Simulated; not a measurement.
# NP, r2SCAN: a self-consistent calculation at fixed positions

Program: an electronic-structure code (development build), plane waves with its own PAW datasets. The cell is a known structure type with other elements put in, at an estimated volume, with no exact symmetry. It was generated, and needn't be a real material.

## Input

Lengths are in Å, energies in eV and positions fractional. Keys for the starting density, mixing and convergence are left out.

```yaml
crystal:
  lattice:
    - [0.01321774, 2.29984833, 2.25747763]
    - [2.25234283, 0.05077795, 2.21991742]
    - [2.21301897, 2.22296425, 0.09010181]
  atoms:
    - { symbol: "N", position: [0.973127, 0.89169, 0.04466] }
    - { symbol: P, position: [0.503708, 0.467399, 0.541576] }
kpoints:
  mp_grid: { grid: [7, 7, 7], shift: [0.0, 0.5, 0.5] }
magnetization:
  spin_polarized: false
scf:
  occupations: { method: fermi_dirac }
  lower_state_search: "off"
hamiltonian:
  pseudopotentials: { kind: paw }
  xc: r2scan
basis:
  ecutwfc: 500
```

## Result

- Free energy: -1141.8092 eV per cell, -570.9046 eV per atom (its zero depends on the PAW datasets)
- Energy extrapolated to zero smearing: -1141.8065 eV per cell
- Valence electrons: 10
- k-points at the start of the run: 172
- Spin: not polarised

Electrons near each atom are the smooth valence density's integral over a sphere (radii in Å: N 1.02, P 1.39). The spheres may overlap, only waves up to 11 Å⁻¹ are summed, and the values aren't ionic charges.

| Atom | Electrons |
|---|---|
| N 1 | 4.77 |
| P 2 | 4.55 |

Long-wave Fourier components of the smooth valence density, as its integral over the cell times exp(-iG·r), in electrons:

| h k l | d, Å | Re | Im |
|---|---|---|---|
| 1 1 1 | 2.621 | 1.36 | 1.59 |
| 1 0 0 | 2.599 | 1.76 | 0.50 |
| 0 1 0 | 2.541 | 1.21 | 1.53 |
| 0 0 1 | 2.482 | 1.73 | -0.52 |
| 1 0 1 | 2.233 | 3.04 | -0.42 |
| 0 1 1 | 2.225 | 2.88 | 0.98 |
| 1 1 0 | 2.191 | 2.12 | 1.98 |
| 2 1 1 | 1.611 | 0.81 | 0.87 |
| 1 -1 0 | 1.587 | 0.94 | -0.57 |
| 1 2 1 | 1.580 | 0.22 | 1.10 |
| 1 1 2 | 1.566 | 0.97 | 0.39 |
| 1 0 -1 | 1.542 | 0.84 | 0.45 |
| 0 1 -1 | 1.520 | 0.45 | 0.78 |
| 2 0 1 | 1.367 | 0.90 | -0.04 |

This state isn't known to be the ground state.
